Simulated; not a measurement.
# Bi6CdSe9, r2SCAN: a self-consistent calculation at fixed positions

Program: an electronic-structure code (development build), plane waves with its own PAW datasets. The cell is a known structure type with other elements put in, then strained and with its atoms displaced. It was generated, and needn't be a real material.

## Input

Lengths are in Å, energies in eV and positions fractional. Keys for the starting density, mixing and convergence are left out.

```yaml
crystal:
  lattice:
    - [-0.110258, 4.006639, 0.119669]
    - [6.590208, -2.184142, -0.009697]
    - [2.466362, -0.516732, -15.414412]
  atoms:
    - { symbol: Bi, position: [0.804423, 0.507278, 0.879991] }
    - { symbol: Bi, position: [0.288262, 0.550234, 0.097638] }
    - { symbol: Bi, position: [0.406423, 0.705396, 0.549027] }
    - { symbol: Bi, position: [0.601165, 0.268789, 0.421535] }
    - { symbol: Bi, position: [0.087806, 0.111423, 0.67384] }
    - { symbol: Bi, position: [0.943923, 0.931491, 0.313186] }
    - { symbol: Cd, position: [0.99961, 0.001193, 0.013961] }
    - { symbol: Se, position: [0.671013, 0.278462, 0.038617] }
    - { symbol: Se, position: [0.398165, 0.725766, 0.960754] }
    - { symbol: Se, position: [0.142196, 0.240253, 0.83313] }
    - { symbol: Se, position: [0.857986, 0.772291, 0.16179] }
    - { symbol: Se, position: [0.990035, 0.996135, 0.515125] }
    - { symbol: Se, position: [0.686282, 0.409218, 0.609792] }
    - { symbol: Se, position: [0.387794, 0.621797, 0.365802] }
    - { symbol: Se, position: [0.378103, 0.812361, 0.736998] }
    - { symbol: Se, position: [0.643296, 0.187521, 0.277804] }
kpoints:
  mp_grid: { grid: [5, 3, 2], shift: [0.5, 0.0, 0.0] }
magnetization:
  spin_polarized: false
scf:
  occupations: { method: fermi_dirac }
  lower_state_search: "off"
hamiltonian:
  pseudopotentials: { kind: paw }
  xc: r2scan
basis:
  ecutwfc: 500
```

## Result

- Free energy: -132037.4401 eV per cell, -8252.3400 eV per atom (its zero depends on the PAW datasets)
- Energy extrapolated to zero smearing: -132037.3764 eV per cell
- Valence electrons: 254
- k-points at the start of the run: 16
- Spin: not polarised

Electrons near each atom are the smooth valence density's integral over a sphere (radii in Å: Bi 1.40, Cd 1.40, Se 1.40). The spheres may overlap, only waves up to 11 Å⁻¹ are summed, and the values aren't ionic charges.

| Atom | Electrons |
|---|---|
| Bi 1 | 12.76 |
| Bi 2 | 13.09 |
| Bi 3 | 12.81 |
| Bi 4 | 12.88 |
| Bi 5 | 12.81 |
| Bi 6 | 12.98 |
| Cd 7 | 18.71 |
| Se 8 | 15.16 |
| Se 9 | 15.44 |
| Se 10 | 15.05 |
| Se 11 | 15.23 |
| Se 12 | 15.27 |
| Se 13 | 15.13 |
| Se 14 | 15.09 |
| Se 15 | 14.96 |
| Se 16 | 15.36 |

Long-wave Fourier components of the smooth valence density, as its integral over the cell times exp(-iG·r), in electrons:

| h k l | d, Å | Re | Im |
|---|---|---|---|
| 0 0 1 | 15.412 | 7.42 | -2.83 |
| 0 0 2 | 7.706 | 23.9 | -0.78 |
| 0 1 0 | 6.456 | 10.6 | 3.58 |
| 0 1 1 | 6.296 | 0.23 | 0.24 |
| 0 1 -1 | 5.663 | -15.0 | 9.84 |
| 0 1 2 | 5.354 | 3.92 | -1.38 |
| 0 0 3 | 5.137 | 28.1 | -0.95 |
| 0 1 -2 | 4.623 | -15.7 | 6.40 |
| 0 1 3 | 4.346 | 15.3 | -10.7 |
| 1 -1 0 | 3.868 | 16.9 | 8.28 |
| 0 0 4 | 3.853 | 2.59 | -28.0 |
| 1 -1 -1 | 3.845 | 2.97 | 5.87 |
| 1 0 0 | 3.770 | -1.05 | 7.14 |
| 0 1 -3 | 3.758 | 14.5 | -5.25 |

This state isn't known to be the ground state.
